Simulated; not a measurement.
# O4Mn2, r2SCAN +U: a self-consistent calculation at fixed positions

Program: an electronic-structure code (development build), plane waves with its own PAW datasets. The cell is a known structure type with other elements put in, at an estimated volume. It was generated, and needn't be a real material.

## Input

Lengths are in Å, energies in eV and positions fractional. Keys for the starting density, mixing and convergence are left out.

```yaml
crystal:
  lattice:
    - [4.609359, 0.0, 0.0]
    - [0.0, 4.609359, 0.0]
    - [0.0, 0.0, 3.139769]
  atoms:
    - { symbol: O, position: [0.3046, 0.3046, 0.0], spin: 0.0 }
    - { symbol: O, position: [0.1954, 0.8046, 0.5], spin: 0.0 }
    - { symbol: O, position: [0.6954, 0.6954, 0.0], spin: 0.0 }
    - { symbol: O, position: [0.8046, 0.1954, 0.5], spin: 0.0 }
    - { symbol: Mn, position: [0.0, 0.0, 0.0], spin: 4.5 }
    - { symbol: Mn, position: [0.5, 0.5, 0.5], spin: 4.5 }
kpoints:
  mp_grid: { grid: [4, 4, 6], shift: [0.0, 0.0, 0.0] }
magnetization:
  spin_polarized: true
scf:
  occupations: { method: tetrahedron }
hamiltonian:
  pseudopotentials: { kind: paw }
  xc: r2scan
  hubbard: { projectors: atomic, sites: [{ species: Mn, l: d, u_eff: 5.8 }] }
basis:
  ecutwfc: 500
```

## Result

- Free energy: -10075.9878 eV per cell, -1679.3313 eV per atom (its zero depends on the PAW datasets)
- Valence electrons: 54
- k-points at the start of the run: 24
- Spin: collinear
- Total spin moment of the cell: about 6.0 μB

Electrons near each atom are the smooth valence density's integral over a sphere (radii in Å: O 0.95, Mn 1.40). The spheres may overlap, only waves up to 11 Å⁻¹ are summed, and the values aren't ionic charges. The spin moments are the program's own, from other spheres that don't overlap.

| Atom | Electrons | Spin moment, μB |
|---|---|---|
| O 1 | 5.61 | -0.54 |
| O 2 | 5.61 | -0.54 |
| O 3 | 5.61 | -0.54 |
| O 4 | 5.61 | -0.54 |
| Mn 5 | 14.71 | 3.59 |
| Mn 6 | 14.71 | 3.59 |

Long-wave Fourier components of the smooth valence density, as its integral over the cell times exp(-iG·r), in electrons:

| h k l | d, Å | Re | Im |
|---|---|---|---|
| 1 1 0 | 3.259 | 23.2 | 0.00 |
| 1 -1 0 | 3.259 | 23.2 | 0.00 |
| 0 1 1 | 2.595 | 13.2 | 0.00 |
| 0 1 -1 | 2.595 | 13.2 | 0.00 |
| 1 0 1 | 2.595 | 13.2 | 0.00 |
| 1 0 -1 | 2.595 | 13.2 | 0.00 |
| 0 2 0 | 2.305 | 6.08 | 0.00 |
| 2 0 0 | 2.305 | 6.08 | 0.00 |
| 1 1 1 | 2.261 | -12.4 | 0.00 |
| 1 1 -1 | 2.261 | -12.4 | 0.00 |
| 1 -1 1 | 2.261 | 12.4 | 0.00 |
| 1 -1 -1 | 2.261 | 12.4 | 0.00 |
| 1 2 0 | 2.061 | 7.48 | 0.00 |
| 1 -2 0 | 2.061 | -7.48 | 0.00 |

This state isn't known to be the ground state.
